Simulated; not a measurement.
# Co2O6BaPr, a composed functional: a self-consistent calculation at fixed positions

Program: an electronic-structure code (development build), plane waves with its own PAW datasets. The cell matches entry 1532088 of the Crystallography Open Database, at 1.036 times its volume per atom.

## Input

Lengths are in Å, energies in eV and positions fractional. Keys for the starting density, mixing and convergence are left out.

```yaml
crystal:
  lattice:
    - [3.953678, 0.0, 0.0]
    - [0.0, 3.953678, 0.0]
    - [0.0, 0.0, 7.720404]
  atoms:
    - { symbol: Co, position: [0.5, 0.5, 0.25] }
    - { symbol: Co, position: [0.5, 0.5, 0.75] }
    - { symbol: O, position: [0.5, 0.0, 0.2217] }
    - { symbol: O, position: [0.0, 0.5, 0.2217] }
    - { symbol: O, position: [0.5, 0.0, 0.7783] }
    - { symbol: O, position: [0.0, 0.5, 0.7783] }
    - { symbol: Ba, position: [0.0, 0.0, 0.0] }
    - { symbol: Pr, position: [0.0, 0.0, 0.5] }
    - { symbol: O, position: [0.5, 0.5, 0.0] }
    - { symbol: O, position: [0.5, 0.5, 0.5] }
  symmetry: { detect: false, time_reversal: true }
kpoints:
  mp_grid: { grid: [5, 5, 3], shift: [0.5, 0.5, 0.0] }
magnetization:
  spin_polarized: false
scf:
  occupations: { method: cold, width: 0.0431 }
  lower_state_search: standard
hamiltonian:
  pseudopotentials: { kind: paw }
  xc: { exchange: r2scan, correlation: pbe }
basis:
  ecutwfc: 500
```

## Result

- Free energy: -26586.9846 eV per cell, -2658.6985 eV per atom (its zero depends on the PAW datasets)
- Valence electrons: 93
- Spin: not polarised

Electrons near each atom are the smooth valence density's integral over a sphere (radii in Å: Co 1.39, O 0.95, Ba 1.40, Pr 1.40). The spheres may overlap, only waves up to 11 Å⁻¹ are summed, and the values aren't ionic charges.

| Atom | Electrons |
|---|---|
| Co 1 | 17.25 |
| Co 2 | 17.25 |
| O 3 | 5.66 |
| O 4 | 5.66 |
| O 5 | 5.66 |
| O 6 | 5.66 |
| Ba 7 | 7.52 |
| Pr 8 | 10.07 |
| O 9 | 5.66 |
| O 10 | 5.69 |

Long-wave Fourier components of the smooth valence density, as its integral over the cell times exp(-iG·r), in electrons:

| h k l | d, Å | Re | Im |
|---|---|---|---|
| 0 0 1 | 7.720 | 1.53 | 0.00 |
| 0 1 0 | 3.954 | -25.2 | 0.00 |
| 1 0 0 | 3.954 | -25.2 | 0.00 |
| 0 0 2 | 3.860 | -24.0 | 0.00 |
| 0 1 1 | 3.519 | -2.12 | 0.00 |
| 0 1 -1 | 3.519 | -2.12 | 0.00 |
| 1 0 1 | 3.519 | -2.12 | 0.00 |
| 1 0 -1 | 3.519 | -2.12 | 0.00 |
| 1 1 0 | 2.796 | 23.2 | 0.00 |
| 1 -1 0 | 2.796 | 23.2 | 0.00 |
| 0 1 2 | 2.762 | 23.0 | 0.00 |
| 0 1 -2 | 2.762 | 23.0 | 0.00 |
| 1 0 2 | 2.762 | 23.0 | 0.00 |
| 1 0 -2 | 2.762 | 23.0 | 0.00 |

This state isn't known to be the ground state.
